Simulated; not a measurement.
# O6Ag4F, r2SCAN: a self-consistent calculation at fixed positions

Program: an electronic-structure code (development build), plane waves with its own PAW datasets. The cell is a crystal's, with a point defect. It was generated, and needn't be a real material.

## Input

Lengths are in Å, energies in eV and positions fractional. Keys for the starting density, mixing and convergence are left out.

```yaml
crystal:
  lattice:
    - [0.093675, 0.008171, 3.964978]
    - [0.080957, -5.475239, 1.970791]
    - [6.680162, -0.045944, -1.817974]
  atoms:
    - { symbol: O, position: [0.837759, 0.002877, 0.001996] }
    - { symbol: O, position: [0.575757, 0.513001, 0.498333] }
    - { symbol: Ag, position: [0.593445, 0.731483, 0.887695] }
    - { symbol: Ag, position: [0.394825, 0.278626, 0.090885] }
    - { symbol: Ag, position: [0.431824, 0.232017, 0.590717] }
    - { symbol: Ag, position: [0.064038, 0.766506, 0.404895] }
    - { symbol: O, position: [0.926718, 0.542021, 0.164606] }
    - { symbol: O, position: [0.314363, 0.464702, 0.844617] }
    - { symbol: O, position: [0.516646, 0.045967, 0.320213] }
    - { symbol: O, position: [0.213305, 0.97008, 0.660694] }
    - { symbol: F, position: [0.098616, 0.074232, 0.22592] }
kpoints:
  mp_grid: { grid: [5, 4, 3], shift: [0.0, 0.0, 0.5] }
magnetization:
  spin_polarized: false
scf:
  occupations: { method: fermi_dirac }
  lower_state_search: "off"
hamiltonian:
  pseudopotentials: { kind: paw }
  xc: r2scan
total_charge: -1
basis:
  ecutwfc: 500
```

## Result

- Free energy: -34607.1107 eV per cell, -3146.1010 eV per atom (its zero depends on the PAW datasets)
- Energy extrapolated to zero smearing: -34607.0258 eV per cell
- Valence electrons: 120
- k-points at the start of the run: 31
- Spin: not polarised

Electrons near each atom are the smooth valence density's integral over a sphere (radii in Å: O 0.95, Ag 1.40, F 0.96). The spheres may overlap, only waves up to 11 Å⁻¹ are summed, and the values aren't ionic charges.

| Atom | Electrons |
|---|---|
| O 1 | 5.50 |
| O 2 | 5.53 |
| Ag 3 | 18.10 |
| Ag 4 | 18.36 |
| Ag 5 | 18.12 |
| Ag 6 | 18.19 |
| O 7 | 5.55 |
| O 8 | 5.58 |
| O 9 | 5.63 |
| O 10 | 5.57 |
| F 11 | 6.72 |

Long-wave Fourier components of the smooth valence density, as its integral over the cell times exp(-iG·r), in electrons:

| h k l | d, Å | Re | Im |
|---|---|---|---|
| 0 0 1 | 6.721 | 0.48 | -5.61 |
| 0 1 0 | 5.479 | 4.29 | -2.62 |
| 0 1 1 | 4.273 | -9.28 | -6.57 |
| 0 1 -1 | 4.221 | -1.39 | 3.32 |
| 1 0 0 | 3.634 | -20.9 | -15.6 |
| 1 1 0 | 3.632 | -10.1 | 21.9 |
| 1 0 -1 | 3.558 | -5.09 | 30.6 |
| 1 1 -1 | 3.541 | -22.7 | -8.96 |
| 0 0 2 | 3.360 | 13.4 | -0.74 |
| 1 1 1 | 2.934 | -1.22 | -8.80 |
| 1 0 1 | 2.927 | -9.18 | -8.91 |
| 0 1 2 | 2.881 | -47.6 | -2.88 |
| 0 1 -2 | 2.849 | 36.6 | 1.08 |
| 1 0 -2 | 2.811 | 2.39 | -3.99 |

This state isn't known to be the ground state.
